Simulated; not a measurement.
# KYbS2, r2SCAN: a self-consistent calculation at fixed positions

Program: an electronic-structure code (development build), plane waves with its own PAW datasets. The cell is a known structure type with other elements put in, then strained and with its atoms displaced. It was generated, and needn't be a real material.

## Input

Lengths are in Å, energies in eV and positions fractional. Keys for the starting density, mixing and convergence are left out.

```yaml
crystal:
  lattice:
    - [2.020469, 3.529917, -0.030792]
    - [-2.020816, 3.530117, 0.004382]
    - [-2.085432, 1.148708, 7.288966]
  atoms:
    - { symbol: K, position: [0.499665, 0.031442, 0.507143] }
    - { symbol: Yb, position: [0.968869, 0.995551, 0.995257] }
    - { symbol: S, position: [0.312314, 0.416837, 0.791097] }
    - { symbol: S, position: [0.736555, 0.521907, 0.217804] }
kpoints:
  mp_grid: { grid: [5, 5, 3], shift: [0.5, 0.0, 0.5] }
magnetization:
  spin_polarized: false
scf:
  occupations: { method: fermi_dirac, width: 0.0755 }
  lower_state_search: "off"
hamiltonian:
  pseudopotentials: { kind: paw }
  xc: r2scan
basis:
  ecutwfc: 500
```

## Result

- Free energy: -17167.1416 eV per cell, -4291.7854 eV per atom (its zero depends on the PAW datasets)
- Energy extrapolated to zero smearing: -17167.0760 eV per cell
- Valence electrons: 45
- k-points at the start of the run: 38
- Spin: not polarised

Electrons near each atom are the smooth valence density's integral over a sphere (radii in Å: K 1.40, Yb 1.40, S 1.32). The spheres may overlap, only waves up to 11 Å⁻¹ are summed, and the values aren't ionic charges.

| Atom | Electrons |
|---|---|
| K 1 | 7.88 |
| Yb 2 | 21.92 |
| S 3 | 5.40 |
| S 4 | 5.31 |

Long-wave Fourier components of the smooth valence density, as its integral over the cell times exp(-iG·r), in electrons:

| h k l | d, Å | Re | Im |
|---|---|---|---|
| 0 0 1 | 7.275 | 16.6 | 0.93 |
| 0 0 2 | 3.637 | 17.5 | 0.92 |
| 1 1 0 | 3.489 | 11.0 | 5.04 |
| 0 1 1 | 3.469 | 12.8 | 2.48 |
| 1 0 0 | 3.452 | 9.99 | 3.66 |
| 1 0 -1 | 3.357 | 16.3 | 3.96 |
| 1 1 1 | 3.351 | 15.9 | 2.98 |
| 0 1 0 | 3.328 | 16.8 | -1.76 |
| 1 1 -1 | 2.974 | 25.9 | 2.72 |
| 0 1 2 | 2.966 | 26.2 | 0.73 |
| 1 0 1 | 2.925 | 25.1 | 2.53 |
| 1 0 -2 | 2.760 | 9.75 | 1.83 |
| 1 1 2 | 2.735 | 8.77 | 5.66 |
| 0 1 -1 | 2.719 | 8.55 | 0.15 |

This state isn't known to be the ground state.
